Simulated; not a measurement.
# Zn2Te8Os2, a composed functional: a self-consistent calculation at fixed positions

Program: an electronic-structure code (development build), plane waves with its own PAW datasets. The cell is a known structure type with other elements put in, at an estimated volume. It was generated, and needn't be a real material.

## Input

Lengths are in Å, energies in eV and positions fractional. Keys for the starting density, mixing and convergence are left out.

```yaml
crystal:
  lattice:
    - [0.0, 6.743679, 0.0]
    - [6.743679, 0.0, 0.0]
    - [3.371839, 3.371839, -6.975521]
  atoms:
    - { symbol: Zn, position: [0.0, 0.0, 0.0] }
    - { symbol: Zn, position: [0.75, 0.25, 0.5] }
    - { symbol: Te, position: [0.252, 0.357, 0.816] }
    - { symbol: Te, position: [0.107, 0.182, 0.316] }
    - { symbol: Te, position: [0.932, 0.827, 0.816] }
    - { symbol: Te, position: [0.577, 0.502, 0.316] }
    - { symbol: Te, position: [0.498, 0.893, 0.684] }
    - { symbol: Te, position: [0.643, 0.068, 0.184] }
    - { symbol: Te, position: [0.818, 0.423, 0.684] }
    - { symbol: Te, position: [0.173, 0.748, 0.184] }
    - { symbol: Os, position: [0.5, 0.5, 0.0] }
    - { symbol: Os, position: [0.25, 0.75, 0.5] }
kpoints:
  mp_grid: { grid: [3, 3, 3], shift: [0.0, 0.0, 0.5] }
magnetization:
  spin_polarized: false
scf:
  occupations: { method: methfessel_paxton, width: 0.1303 }
  lower_state_search: "off"
hamiltonian:
  pseudopotentials: { kind: paw }
  xc: { exchange: r2scan, correlation: pbe }
basis:
  ecutwfc: 500
```

## Result

- Free energy: -85390.2894 eV per cell, -7115.8575 eV per atom (its zero depends on the PAW datasets)
- Energy extrapolated to zero smearing: -85390.2901 eV per cell
- Valence electrons: 184
- k-points at the start of the run: 6
- Spin: not polarised

Electrons near each atom are the smooth valence density's integral over a sphere (radii in Å: Zn 1.40, Te 1.40, Os 1.40). The spheres may overlap, only waves up to 11 Å⁻¹ are summed, and the values aren't ionic charges.

| Atom | Electrons |
|---|---|
| Zn 1 | 11.74 |
| Zn 2 | 11.74 |
| Te 3 | 14.06 |
| Te 4 | 14.06 |
| Te 5 | 14.06 |
| Te 6 | 14.06 |
| Te 7 | 14.06 |
| Te 8 | 14.06 |
| Te 9 | 14.06 |
| Te 10 | 14.06 |
| Os 11 | 14.41 |
| Os 12 | 14.41 |

Long-wave Fourier components of the smooth valence density, as its integral over the cell times exp(-iG·r), in electrons:

| h k l | d, Å | Re | Im |
|---|---|---|---|
| 0 1 0 | 6.072 | -2.25 | 2.25 |
| 0 1 1 | 6.072 | -2.25 | -2.25 |
| 1 0 0 | 6.072 | -2.25 | -2.25 |
| 1 0 1 | 6.072 | -2.25 | 2.25 |
| 1 1 0 | 3.937 | 39.7 | 0.00 |
| 1 1 2 | 3.937 | 39.7 | 0.00 |
| 1 -1 1 | 3.937 | 39.7 | 0.00 |
| 1 -1 -1 | 3.937 | 39.7 | 0.00 |
| 0 1 2 | 3.828 | 10.7 | -10.7 |
| 0 1 -1 | 3.828 | 10.7 | 10.7 |
| 1 0 2 | 3.828 | 10.7 | 10.7 |
| 1 0 -1 | 3.828 | 10.7 | -10.7 |
| 0 0 2 | 3.488 | -17.8 | 0.00 |
| 0 2 1 | 3.372 | -19.8 | 0.00 |

This state isn't known to be the ground state.
